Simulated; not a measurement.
# Li4Mg2Ge2, r2SCAN with spin-orbit coupling: a self-consistent calculation at fixed positions

Program: an electronic-structure code (development build), plane waves with its own PAW datasets. The cell is a known structure type with other elements put in, at an estimated volume. It was generated, and needn't be a real material.

## Input

Lengths are in Å, energies in eV and positions fractional. Keys for the starting density, mixing and convergence are left out.

```yaml
crystal:
  lattice:
    - [4.398368, 0.0, 0.0]
    - [-2.199184, 3.809098, 0.0]
    - [0.0, 0.0, 8.754559]
  atoms:
    - { symbol: Li, position: [0.3333, 0.6667, 0.5808] }
    - { symbol: Li, position: [0.6666, 0.3333, 0.0808] }
    - { symbol: Li, position: [0.3333, 0.6667, 0.9192] }
    - { symbol: Li, position: [0.6667, 0.3334, 0.4192] }
    - { symbol: Mg, position: [0.0, 0.0, 0.25] }
    - { symbol: Mg, position: [0.0, 0.0, 0.75] }
    - { symbol: Ge, position: [0.3333, 0.6667, 0.25] }
    - { symbol: Ge, position: [0.6666, 0.3333, 0.75] }
kpoints:
  mp_grid: { grid: [5, 5, 2], shift: [0.0, 0.0, 0.0] }
magnetization:
  noncollinear: true
  spin_orbit: true
scf:
  occupations: { method: gaussian, width: 0.1461 }
hamiltonian:
  pseudopotentials: { kind: paw_fr }
  xc: r2scan
basis:
  ecutwfc: 500
```

## Result

- Free energy: -13276.1814 eV per cell, -1659.5227 eV per atom (its zero depends on the PAW datasets)
- Energy extrapolated to zero smearing: -13276.1756 eV per cell
- Valence electrons: 60
- k-points at the start of the run: 26
- Spin: spinor wavefunctions, with every site's spin moment under 0.01 μB

Electrons near each atom are the smooth valence density's integral over a sphere (radii in Å: Li 1.40, Mg 1.40, Ge 1.40). The spheres may overlap, only waves up to 11 Å⁻¹ are summed, and the values aren't ionic charges.

| Atom | Electrons |
|---|---|
| Li 1 | 2.56 |
| Li 2 | 2.56 |
| Li 3 | 2.56 |
| Li 4 | 2.56 |
| Mg 5 | 9.10 |
| Mg 6 | 9.10 |
| Ge 7 | 13.09 |
| Ge 8 | 13.09 |

Long-wave Fourier components of the smooth valence density, as the integral over the cell of the density times exp(-iG·r), in electrons:

| h k l | d, Å | Re | Im |
|---|---|---|---|
| 0 0 2 | 4.377 | -35.2 | 0.00 |
| 1 0 0 | 3.809 | 0.27 | 0.00 |
| 1 -1 0 | 3.809 | 0.27 | 0.00 |
| 0 1 0 | 3.809 | 0.28 | 0.00 |
| 1 0 1 | 3.493 | -15.0 | -0.01 |
| 1 0 -1 | 3.493 | 15.0 | 0.00 |
| 1 -1 1 | 3.493 | 15.0 | 0.00 |
| 1 -1 -1 | 3.493 | -15.0 | 0.00 |
| 0 1 1 | 3.493 | 15.0 | 0.00 |
| 0 1 -1 | 3.493 | -15.0 | 0.00 |
| 1 0 2 | 2.873 | -6.36 | 0.00 |
| 1 0 -2 | 2.873 | -6.36 | 0.00 |
| 1 -1 2 | 2.873 | -6.36 | 0.00 |
| 1 -1 -2 | 2.873 | -6.36 | 0.00 |

This state isn't known to be the ground state.
